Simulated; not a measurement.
# Pr4Pd4Sn4, PBE: a self-consistent calculation at fixed positions

Program: an electronic-structure code (development build), plane waves with its own PAW datasets. The cell is strained, with displaced atoms. It was generated, and needn't be a real material.

## Input

Lengths are in Å, energies in eV and positions fractional. Keys for the starting density, mixing and convergence are left out.

```yaml
crystal:
  lattice:
    - [7.576201, -0.01117, 0.022436]
    - [-0.006993, 4.730938, -0.001451]
    - [0.023948, -0.002474, 8.093613]
  atoms:
    - { symbol: Pr, position: [0.003831, 0.25594, 0.698935] }
    - { symbol: Pr, position: [0.501971, 0.746262, 0.19347] }
    - { symbol: Pr, position: [0.492358, 0.249327, 0.796246] }
    - { symbol: Pr, position: [0.994737, 0.741182, 0.29972] }
    - { symbol: Pd, position: [0.198583, 0.25243, 0.087943] }
    - { symbol: Pd, position: [0.302893, 0.749902, 0.586432] }
    - { symbol: Pd, position: [0.699697, 0.254205, 0.409615] }
    - { symbol: Pd, position: [0.804896, 0.753357, 0.910397] }
    - { symbol: Sn, position: [0.298744, 0.254464, 0.414618] }
    - { symbol: Sn, position: [0.193292, 0.748764, 0.911826] }
    - { symbol: Sn, position: [0.810862, 0.241007, 0.091577] }
    - { symbol: Sn, position: [0.70302, 0.74611, 0.592118] }
kpoints:
  mp_grid: { grid: [3, 4, 3], shift: [0.0, 0.5, 0.5] }
magnetization:
  spin_polarized: false
scf:
  occupations: { method: fermi_dirac }
  lower_state_search: "off"
hamiltonian:
  pseudopotentials: { kind: paw }
  xc: pbe
basis:
  ecutwfc: 420
```

## Result

- Free energy: -79734.6066 eV per cell, -6644.5505 eV per atom (its zero depends on the PAW datasets)
- Energy extrapolated to zero smearing: -79733.7070 eV per cell
- Valence electrons: 180
- k-points at the start of the run: 18
- Spin: not polarised

Electrons near each atom are the smooth valence density's integral over a sphere (radii in Å: Pr 1.40, Pd 1.40, Sn 1.40). The spheres may overlap, only waves up to 11 Å⁻¹ are summed, and the values aren't ionic charges.

| Atom | Electrons |
|---|---|
| Pr 1 | 10.38 |
| Pr 2 | 10.36 |
| Pr 3 | 10.37 |
| Pr 4 | 10.38 |
| Pd 5 | 17.29 |
| Pd 6 | 17.28 |
| Pd 7 | 17.27 |
| Pd 8 | 17.29 |
| Sn 9 | 12.37 |
| Sn 10 | 12.38 |
| Sn 11 | 12.38 |
| Sn 12 | 12.37 |

Long-wave Fourier components of the smooth valence density, as its integral over the cell times exp(-iG·r), in electrons:

| h k l | d, Å | Re | Im |
|---|---|---|---|
| 0 0 1 | 8.094 | -0.01 | 0.23 |
| 1 0 0 | 7.576 | 1.97 | -0.41 |
| 1 0 1 | 5.547 | 18.9 | -0.48 |
| 1 0 -1 | 5.515 | 17.0 | 0.14 |
| 0 1 0 | 4.731 | -1.36 | 0.01 |
| 0 1 -1 | 4.085 | 23.1 | 0.17 |
| 0 1 1 | 4.083 | -20.2 | 1.12 |
| 0 0 2 | 4.047 | 17.3 | -1.05 |
| 1 -1 0 | 4.018 | 1.22 | 0.84 |
| 1 1 0 | 4.008 | -1.39 | 0.69 |
| 2 0 0 | 3.788 | -44.1 | 2.05 |
| 1 -1 1 | 3.604 | 13.7 | 2.16 |
| 1 1 1 | 3.595 | -12.8 | -0.28 |
| 1 -1 -1 | 3.594 | 11.6 | 0.51 |

This state isn't known to be the ground state.
